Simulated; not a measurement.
# Br2F4C6, r2SCAN: a self-consistent calculation at fixed positions

Program: an electronic-structure code (development build), plane waves with its own PAW datasets. The cell is a known structure type with other elements put in, then strained and with its atoms displaced. It was generated, and needn't be a real material.

## Input

Lengths are in Å, energies in eV and positions fractional. Keys for the starting density, mixing and convergence are left out.

```yaml
crystal:
  lattice:
    - [4.756964, 4.02719, -0.114009]
    - [4.660093, -3.913108, -0.279922]
    - [0.931075, -0.100811, -5.359348]
  atoms:
    - { symbol: Br, position: [0.206172, 0.235082, 0.375867] }
    - { symbol: Br, position: [0.769518, 0.750281, 0.614872] }
    - { symbol: F, position: [0.780269, 0.433153, 0.185725] }
    - { symbol: F, position: [0.561193, 0.220231, 0.819502] }
    - { symbol: F, position: [0.204771, 0.594981, 0.838167] }
    - { symbol: F, position: [0.412525, 0.808107, 0.179652] }
    - { symbol: C, position: [0.094642, 0.124989, 0.198263] }
    - { symbol: C, position: [0.906307, 0.916384, 0.79513] }
    - { symbol: C, position: [0.889623, 0.210576, 0.079168] }
    - { symbol: C, position: [0.7728, 0.120714, 0.849604] }
    - { symbol: C, position: [0.079419, 0.766953, 0.965761] }
    - { symbol: C, position: [0.178139, 0.884272, 0.110786] }
kpoints:
  mp_grid: { grid: [3, 3, 4], shift: [0.0, 0.5, 0.0] }
magnetization:
  spin_polarized: false
scf:
  occupations: { method: fermi_dirac }
  lower_state_search: "off"
hamiltonian:
  pseudopotentials: { kind: paw }
  xc: r2scan
basis:
  ecutwfc: 500
```

## Result

- Free energy: -10322.7492 eV per cell, -860.2291 eV per atom (its zero depends on the PAW datasets)
- Energy extrapolated to zero smearing: -10322.7492 eV per cell
- Valence electrons: 66
- k-points at the start of the run: 19
- Spin: not polarised

Electrons near each atom are the smooth valence density's integral over a sphere (radii in Å: Br 1.40, F 0.96, C 1.06). The spheres may overlap, only waves up to 11 Å⁻¹ are summed, and the values aren't ionic charges.

| Atom | Electrons |
|---|---|
| Br 1 | 6.74 |
| Br 2 | 6.20 |
| F 3 | 6.65 |
| F 4 | 6.79 |
| F 5 | 6.76 |
| F 6 | 6.68 |
| C 7 | 4.56 |
| C 8 | 4.20 |
| C 9 | 3.87 |
| C 10 | 4.38 |
| C 11 | 4.43 |
| C 12 | 4.17 |

Long-wave Fourier components of the smooth valence density, as its integral over the cell times exp(-iG·r), in electrons:

| h k l | d, Å | Re | Im |
|---|---|---|---|
| 1 0 0 | 6.107 | 6.83 | 0.28 |
| 0 1 0 | 5.917 | 4.12 | 0.17 |
| 0 0 1 | 5.312 | 16.1 | -1.01 |
| 1 1 0 | 4.604 | 7.82 | -0.26 |
| 0 1 1 | 4.333 | -1.82 | 1.03 |
| 1 0 1 | 4.242 | -3.58 | -2.95 |
| 1 -1 0 | 3.967 | -6.78 | -1.94 |
| 1 1 1 | 3.916 | -14.9 | 2.46 |
| 1 0 -1 | 3.809 | 7.54 | -0.14 |
| 0 1 -1 | 3.658 | 3.37 | 0.79 |
| 1 -1 -1 | 3.246 | -12.0 | -1.36 |
| 1 1 -1 | 3.162 | 39.6 | 1.30 |
| 1 -1 1 | 3.115 | -12.6 | -1.07 |
| 2 0 0 | 3.054 | -8.28 | -1.35 |

This state isn't known to be the ground state.
